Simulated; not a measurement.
# H8Ru2Ni4, a composed functional: a self-consistent calculation at fixed positions

Program: an electronic-structure code (development build), plane waves with its own PAW datasets. The cell is a slab in vacuum. It was generated, and needn't be a real material.

## Input

Lengths are in Å, energies in eV and positions fractional. Keys for the starting density, mixing and convergence are left out.

```yaml
crystal:
  lattice:
    - [5.098937, 0.0, 0.0]
    - [-0.827203, 4.905736, 0.0]
    - [0.0, 0.0, 13.819198]
  atoms:
    - { symbol: H, position: [0.274474, 0.672532, 0.291013] }
    - { symbol: H, position: [0.702243, 0.245999, 0.135607] }
    - { symbol: H, position: [0.692671, 0.252157, 0.297575] }
    - { symbol: H, position: [0.301356, 0.71657, 0.128343] }
    - { symbol: Ru, position: [0.131225, 0.875529, 0.040079] }
    - { symbol: Ru, position: [0.876767, 0.126901, 0.213623] }
    - { symbol: H, position: [0.855742, 0.650156, 0.041602] }
    - { symbol: H, position: [0.123538, 0.304556, 0.207652] }
    - { symbol: H, position: [0.643863, 0.844555, 0.204872] }
    - { symbol: H, position: [0.363158, 0.133376, 0.041237] }
    - { symbol: Ni, position: [0.658572, 0.894931, 0.033519] }
    - { symbol: Ni, position: [0.326886, 0.023402, 0.214061] }
    - { symbol: Ni, position: [0.927334, 0.621749, 0.202904] }
    - { symbol: Ni, position: [0.051125, 0.332403, 0.03602] }
kpoints:
  mp_grid: { grid: [4, 4, 1], shift: [0.5, 0.5, 0.0] }
magnetization:
  spin_polarized: false
scf:
  occupations: { method: fermi_dirac }
  lower_state_search: "off"
hamiltonian:
  pseudopotentials: { kind: paw }
  xc:
    exchange: { pbe: { weight: 1.0, kappa: 1.227, mu: 0.1685 } }
    correlation: pbe
basis:
  ecutwfc: 420
```

## Result

- Free energy: -35089.9966 eV per cell, -2506.4283 eV per atom (its zero depends on the PAW datasets)
- Energy extrapolated to zero smearing: -35089.7528 eV per cell
- Valence electrons: 112
- k-points at the start of the run: 8
- Spin: not polarised

Electrons near each atom are the smooth valence density's integral over a sphere (radii in Å: H 0.66, Ru 1.40, Ni 1.38). The spheres may overlap, only waves up to 11 Å⁻¹ are summed, and the values aren't ionic charges.

| Atom | Electrons |
|---|---|
| H 1 | 0.49 |
| H 2 | 0.69 |
| H 3 | 0.64 |
| H 4 | 0.61 |
| Ru 5 | 15.47 |
| Ru 6 | 15.81 |
| H 7 | 0.72 |
| H 8 | 0.87 |
| H 9 | 0.66 |
| H 10 | 0.70 |
| Ni 11 | 17.41 |
| Ni 12 | 17.48 |
| Ni 13 | 17.46 |
| Ni 14 | 17.37 |

Long-wave Fourier components of the smooth valence density, as its integral over the cell times exp(-iG·r), in electrons:

| h k l | d, Å | Re | Im |
|---|---|---|---|
| 0 0 1 | 13.819 | 65.5 | -66.7 |
| 0 0 2 | 6.910 | -0.59 | -47.2 |
| 1 0 0 | 5.028 | 30.9 | 0.92 |
| 0 1 0 | 4.906 | 27.1 | 4.29 |
| 1 0 1 | 4.725 | 20.1 | -18.5 |
| 1 0 -1 | 4.725 | 17.9 | 18.5 |
| 0 1 1 | 4.623 | 16.0 | -10.4 |
| 0 1 -1 | 4.623 | 15.3 | 21.3 |
| 0 0 3 | 4.606 | 3.89 | 4.04 |
| 1 0 2 | 4.066 | 0.54 | -16.3 |
| 1 0 -2 | 4.066 | -0.28 | 13.7 |
| 0 1 2 | 4.000 | 3.30 | -4.98 |
| 0 1 -2 | 4.000 | -3.35 | 15.1 |
| 1 -1 0 | 3.845 | -14.0 | 1.71 |

This state isn't known to be the ground state.
